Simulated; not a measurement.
# HgLa, PBE: a self-consistent calculation at fixed positions

Program: an electronic-structure code (development build), plane waves with its own PAW datasets. The cell is a known structure type with other elements put in, then strained and with its atoms displaced. It was generated, and needn't be a real material.

## Input

Lengths are in Å, energies in eV and positions fractional. Keys for the starting density, mixing and convergence are left out.

```yaml
crystal:
  lattice:
    - [3.872615, 0.01904, -0.000677]
    - [0.01904, 3.789807, -0.048869]
    - [-0.000677, -0.048869, 3.842649]
  atoms:
    - { symbol: Hg, position: [0.00329, 0.011542, 0.999865] }
    - { symbol: La, position: [0.498911, 0.503527, 0.502576] }
kpoints:
  mp_grid: { grid: [5, 5, 5], shift: [0.0, 0.5, 0.5] }
magnetization:
  spin_polarized: false
scf:
  occupations: { method: fermi_dirac }
  lower_state_search: "off"
hamiltonian:
  pseudopotentials: { kind: paw }
  xc: pbe
basis:
  ecutwfc: 420
```

## Result

- Free energy: -20064.5449 eV per cell, -10032.2724 eV per atom (its zero depends on the PAW datasets)
- Energy extrapolated to zero smearing: -20064.4976 eV per cell
- Valence electrons: 31
- k-points at the start of the run: 63
- Spin: not polarised

Electrons near each atom are the smooth valence density's integral over a sphere (radii in Å: Hg 1.40, La 1.40). The spheres may overlap, only waves up to 11 Å⁻¹ are summed, and the values aren't ionic charges.

| Atom | Electrons |
|---|---|
| Hg 1 | 18.67 |
| La 2 | 8.22 |

Long-wave Fourier components of the smooth valence density, as its integral over the cell times exp(-iG·r), in electrons:

| h k l | d, Å | Re | Im |
|---|---|---|---|
| 1 0 0 | 3.873 | 9.21 | -0.35 |
| 0 0 1 | 3.842 | 9.20 | 0.10 |
| 0 1 0 | 3.789 | 9.15 | -0.95 |
| 0 1 -1 | 2.733 | 14.7 | -0.86 |
| 1 0 -1 | 2.728 | 14.7 | -0.17 |
| 1 0 1 | 2.727 | 14.7 | -0.26 |
| 1 1 0 | 2.722 | 14.7 | -1.11 |
| 1 -1 0 | 2.695 | 14.5 | 0.68 |
| 0 1 1 | 2.664 | 14.3 | -0.92 |
| 1 1 -1 | 2.240 | 6.89 | -0.85 |
| 1 -1 1 | 2.225 | 6.88 | 0.45 |
| 1 1 1 | 2.202 | 6.78 | -0.75 |
| 1 -1 -1 | 2.188 | 6.77 | 0.36 |
| 2 0 0 | 1.936 | 8.57 | -0.29 |

This state isn't known to be the ground state.
